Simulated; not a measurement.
# Y3Ga3Mg3, a composed functional: a self-consistent calculation at fixed positions

Program: an electronic-structure code (development build), plane waves with its own PAW datasets. The cell is strained, with displaced atoms. It was generated, and needn't be a real material.

## Input

Lengths are in Å, energies in eV and positions fractional. Keys for the starting density, mixing and convergence are left out.

```yaml
crystal:
  lattice:
    - [3.69421, 6.422937, -0.027151]
    - [-3.735795, 6.446946, -0.005309]
    - [-0.013283, -0.011397, 4.519018]
  atoms:
    - { symbol: "Y", position: [0.573846, 0.429218, 0.53442] }
    - { symbol: "Y", position: [0.438702, 0.993891, 0.517453] }
    - { symbol: "Y", position: [0.957235, 0.594739, 0.51945] }
    - { symbol: Ga, position: [0.357923, 0.312586, 0.981783] }
    - { symbol: Ga, position: [0.648517, 0.662495, 0.993586] }
    - { symbol: Ga, position: [0.00834, 0.971188, 0.546722] }
    - { symbol: Mg, position: [0.224544, 0.740121, 0.003072] }
    - { symbol: Mg, position: [0.757283, 0.973665, 0.993007] }
    - { symbol: Mg, position: [0.009035, 0.250006, 0.997399] }
kpoints:
  mp_grid: { grid: [2, 2, 2], shift: [0, 0, 0] }
magnetization:
  spin_polarized: false
scf:
  occupations: { method: fermi_dirac }
hamiltonian:
  pseudopotentials: { kind: paw }
  xc: { preset: r2scan0, exx: 0.262 }
basis:
  ecutwfc: 500
```

## Result

The hybrid ran on the mesh above. Its free energy and density were then corrected to a 3×3×4 mesh, by adding the change that an r2SCAN run showed between the two meshes.

- Free energy: -28728.1387 eV per cell, -3192.0154 eV per atom (its zero depends on the PAW datasets)
- Valence electrons: 102
- k-points at the start of the run: 8
- Spin: not polarised

Electrons near each atom are the smooth valence density's integral over a sphere (radii in Å: Y 1.40, Ga 1.40, Mg 1.40). The spheres may overlap, only waves up to 11 Å⁻¹ are summed, and the values aren't ionic charges.

| Atom | Electrons |
|---|---|
| Y 1 | 8.71 |
| Y 2 | 8.74 |
| Y 3 | 8.75 |
| Ga 4 | 12.07 |
| Ga 5 | 12.15 |
| Ga 6 | 12.03 |
| Mg 7 | 8.97 |
| Mg 8 | 9.02 |
| Mg 9 | 8.87 |

Long-wave Fourier components of the smooth valence density, as its integral over the cell times exp(-iG·r), in electrons:

| h k l | d, Å | Re | Im |
|---|---|---|---|
| 0 1 0 | 6.453 | 2.65 | 4.33 |
| 1 1 0 | 6.435 | 1.07 | 1.93 |
| 1 0 0 | 6.417 | 0.45 | 2.30 |
| 0 0 1 | 4.519 | 14.1 | 8.61 |
| 1 2 0 | 3.725 | 10.1 | 10.6 |
| 1 -1 0 | 3.715 | 18.1 | -1.91 |
| 1 0 -1 | 3.708 | -7.09 | -2.59 |
| 1 1 -1 | 3.707 | -5.38 | -1.43 |
| 0 1 1 | 3.706 | -6.51 | -0.89 |
| 2 1 0 | 3.705 | 16.7 | -5.94 |
| 0 1 -1 | 3.697 | -7.60 | -3.65 |
| 1 1 1 | 3.689 | -7.66 | 2.57 |
| 1 0 1 | 3.681 | -7.72 | -0.69 |
| 0 2 0 | 3.226 | 1.23 | 2.66 |

This state isn't known to be the ground state.
